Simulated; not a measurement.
# Ce4As4Rh4, PBE: a self-consistent calculation at fixed positions

Program: an electronic-structure code (development build), plane waves with its own PAW datasets. The cell matches entry 1521878 of the Crystallography Open Database, at 1.004 times its volume per atom.

## Input

Lengths are in Å, energies in eV and positions fractional. Keys for the starting density, mixing and convergence are left out.

```yaml
crystal:
  lattice:
    - [7.546287, 0.0, 0.0]
    - [0.0, 4.314496, 0.0]
    - [0.0, 0.0, 7.376234]
  atoms:
    - { symbol: Ce, position: [0.9982, 0.25, 0.7278] }
    - { symbol: Ce, position: [0.5018, 0.75, 0.2278] }
    - { symbol: Ce, position: [0.4982, 0.25, 0.7722] }
    - { symbol: Ce, position: [0.0018, 0.75, 0.2722] }
    - { symbol: As, position: [0.2361, 0.25, 0.0875] }
    - { symbol: As, position: [0.2639, 0.75, 0.5875] }
    - { symbol: As, position: [0.7361, 0.25, 0.4125] }
    - { symbol: As, position: [0.7639, 0.75, 0.9125] }
    - { symbol: Rh, position: [0.2788, 0.25, 0.4242] }
    - { symbol: Rh, position: [0.2212, 0.75, 0.9242] }
    - { symbol: Rh, position: [0.7788, 0.25, 0.0758] }
    - { symbol: Rh, position: [0.7212, 0.75, 0.5758] }
kpoints:
  mp_grid: { grid: [3, 4, 3], shift: [0.5, 0.5, 0.0] }
magnetization:
  spin_polarized: false
scf:
  occupations: { method: fermi_dirac }
  lower_state_search: "off"
hamiltonian:
  pseudopotentials: { kind: paw }
  xc: pbe
basis:
  ecutwfc: 420
```

## Result

- Free energy: -71352.0352 eV per cell, -5946.0029 eV per atom (its zero depends on the PAW datasets)
- Energy extrapolated to zero smearing: -71351.8017 eV per cell
- Valence electrons: 176
- k-points at the start of the run: 8
- Spin: not polarised

Electrons near each atom are the smooth valence density's integral over a sphere (radii in Å: Ce 1.40, As 1.40, Rh 1.40). The spheres may overlap, only waves up to 11 Å⁻¹ are summed, and the values aren't ionic charges.

| Atom | Electrons |
|---|---|
| Ce 1 | 9.37 |
| Ce 2 | 9.37 |
| Ce 3 | 9.37 |
| Ce 4 | 9.37 |
| As 5 | 14.39 |
| As 6 | 14.39 |
| As 7 | 14.39 |
| As 8 | 14.39 |
| Rh 9 | 16.43 |
| Rh 10 | 16.43 |
| Rh 11 | 16.43 |
| Rh 12 | 16.43 |

Long-wave Fourier components of the smooth valence density, as its integral over the cell times exp(-iG·r), in electrons:

| h k l | d, Å | Re | Im |
|---|---|---|---|
| 1 0 1 | 5.275 | 8.40 | 0.00 |
| 1 0 -1 | 5.275 | 8.40 | 0.00 |
| 2 0 0 | 3.773 | -67.0 | 0.00 |
| 0 1 1 | 3.724 | -22.2 | 0.00 |
| 0 1 -1 | 3.724 | 22.2 | 0.00 |
| 0 0 2 | 3.688 | 25.9 | 0.00 |
| 2 0 1 | 3.359 | 3.12 | 0.00 |
| 2 0 -1 | 3.359 | -3.12 | 0.00 |
| 1 1 1 | 3.340 | 4.25 | 0.00 |
| 1 1 -1 | 3.340 | 4.25 | 0.00 |
| 1 -1 1 | 3.340 | -4.25 | 0.00 |
| 1 -1 -1 | 3.340 | -4.25 | 0.00 |
| 1 0 2 | 3.314 | -0.77 | 0.00 |
| 1 0 -2 | 3.314 | 0.77 | 0.00 |

This state isn't known to be the ground state.
